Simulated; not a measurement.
# Ni2Si2Yb, PBE with spin-orbit coupling: a self-consistent calculation at fixed positions

Program: an electronic-structure code (development build), plane waves with its own PAW datasets. The cell matches entry 1537821 of the Crystallography Open Database, at 0.978 times its volume per atom.

## Input

Lengths are in Å, energies in eV and positions fractional. Keys for the starting density, mixing and convergence are left out.

```yaml
crystal:
  lattice:
    - [0.0, 3.871111, 0.0]
    - [3.871111, 0.0, 0.0]
    - [1.935555, 1.935555, -4.721266]
  atoms:
    - { symbol: Ni, position: [0.75, 0.25, 0.5] }
    - { symbol: Ni, position: [0.25, 0.75, 0.5] }
    - { symbol: Si, position: [0.375, 0.375, 0.25] }
    - { symbol: Si, position: [0.625, 0.625, 0.75] }
    - { symbol: Yb, position: [0.0, 0.0, 0.0] }
kpoints:
  mp_grid: { grid: [5, 5, 4], shift: [0.0, 0.0, 0.0] }
magnetization:
  noncollinear: true
  spin_orbit: true
scf:
  occupations: { method: fermi_dirac, width: 0.0951 }
hamiltonian:
  pseudopotentials: { kind: paw_fr }
  xc: pbe
basis:
  ecutwfc: 420
```

## Result

- Free energy: -26766.4125 eV per cell, -5353.2825 eV per atom (its zero depends on the PAW datasets)
- Energy extrapolated to zero smearing: -26766.3108 eV per cell
- Valence electrons: 68
- k-points at the start of the run: 33
- Spin: spinor wavefunctions, with every site's spin moment under 0.01 μB

Electrons near each atom are the smooth valence density's integral over a sphere (radii in Å: Ni 1.38, Si 1.40, Yb 1.40). The spheres may overlap, only waves up to 11 Å⁻¹ are summed, and the values aren't ionic charges.

| Atom | Electrons |
|---|---|
| Ni 1 | 18.17 |
| Ni 2 | 18.17 |
| Si 3 | 3.89 |
| Si 4 | 3.89 |
| Yb 5 | 22.15 |

Long-wave Fourier components of the smooth valence density, as its integral over the cell times exp(-iG·r), in electrons:

| h k l | d, Å | Re | Im |
|---|---|---|---|
| 0 0 1 | 4.721 | -11.8 | 0.00 |
| 0 1 0 | 3.582 | 15.7 | 0.00 |
| 0 1 1 | 3.582 | 15.7 | 0.00 |
| 1 0 0 | 3.582 | 15.7 | 0.00 |
| 1 0 1 | 3.582 | 15.7 | 0.00 |
| 1 1 1 | 2.737 | -8.96 | 0.00 |
| 1 -1 0 | 2.737 | -8.96 | 0.00 |
| 0 1 -1 | 2.442 | 14.9 | 0.00 |
| 1 0 -1 | 2.442 | 14.9 | 0.00 |
| 0 1 2 | 2.442 | 14.9 | 0.00 |
| 1 0 2 | 2.442 | 14.9 | 0.00 |
| 1 1 0 | 2.368 | 37.6 | 0.00 |
| 1 -1 -1 | 2.368 | 37.6 | 0.00 |
| 1 1 2 | 2.368 | 37.6 | 0.00 |

This state isn't known to be the ground state.
